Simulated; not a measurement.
# CeO3H2, PBE: a self-consistent calculation at fixed positions

Program: an electronic-structure code (development build), plane waves with its own PAW datasets. The system is an isolated atom, molecule or cluster in a periodic box.

## Input

Lengths are in Å, energies in eV and positions fractional. Keys for the starting density, mixing and convergence are left out.

```yaml
crystal:
  lattice:
    - [12.845768, 0.0, 0.0]
    - [0.0, 14.250074, 0.0]
    - [0.0, 0.0, 14.241361]
  atoms:
    - { symbol: Ce, position: [0.45547188, 0.545372149, 0.490273771], spin: 1 }
    - { symbol: O, position: [0.607216056, 0.645923838, 0.5060929] }
    - { symbol: O, position: [0.392783944, 0.507655789, 0.645707216] }
    - { symbol: O, position: [0.520578633, 0.395577234, 0.412983404] }
    - { symbol: H, position: [0.576716416, 0.354076162, 0.441508443] }
    - { symbol: H, position: [0.504313755, 0.368945912, 0.354292784] }
kpoints:
  mp_grid: { grid: [1, 1, 1], shift: [0.0, 0.0, 0.0] }
magnetization:
  spin_polarized: true
scf:
  occupations: { method: fermi_dirac }
hamiltonian:
  pseudopotentials: { kind: paw }
  xc: pbe
basis:
  ecutwfc: 420
```

## Result

- Free energy: -8305.7102 eV per cell, -1384.2850 eV per atom (its zero depends on the PAW datasets)
- Energy extrapolated to zero smearing: -8305.6175 eV per cell
- Valence electrons: 32
- k-points at the start of the run: 1
- Spin: collinear
- Total spin moment of the cell: about 0.0 μB

Electrons near each atom are the smooth valence density's integral over a sphere (radii in Å: Ce 1.40, O 0.95, H 0.66). The spheres may overlap, only waves up to 11 Å⁻¹ are summed, and the values aren't ionic charges. The spin moments are the program's own, from other spheres that don't overlap.

| Atom | Electrons | Spin moment, μB |
|---|---|---|
| Ce 1 | 9.27 | 0.82 |
| O 2 | 5.33 | -0.46 |
| O 3 | 5.34 | -0.44 |
| O 4 | 5.98 | 0.00 |
| H 5 | 0.91 | 0.00 |
| H 6 | 1.11 | 0.00 |

Long-wave Fourier components of the smooth valence density, as its integral over the cell times exp(-iG·r), in electrons:

| h k l | d, Å | Re | Im |
|---|---|---|---|
| 0 1 0 | 14.250 | -26.4 | 3.52 |
| 0 0 1 | 14.241 | -27.4 | 0.76 |
| 1 0 0 | 12.846 | -27.6 | -1.66 |
| 0 1 1 | 10.073 | 19.5 | -5.61 |
| 0 1 -1 | 10.073 | 25.1 | -2.43 |
| 1 1 0 | 9.541 | 21.3 | 1.14 |
| 1 -1 0 | 9.541 | 24.4 | 5.49 |
| 1 0 1 | 9.539 | 27.2 | 0.54 |
| 1 0 -1 | 9.539 | 20.3 | -0.18 |
| 1 1 1 | 7.927 | -18.4 | 1.06 |
| 1 1 -1 | 7.927 | -17.1 | 0.77 |
| 1 -1 1 | 7.927 | -27.1 | -3.68 |
| 1 -1 -1 | 7.927 | -15.2 | -5.34 |
| 0 2 0 | 7.125 | 13.7 | -4.42 |

This state isn't known to be the ground state.
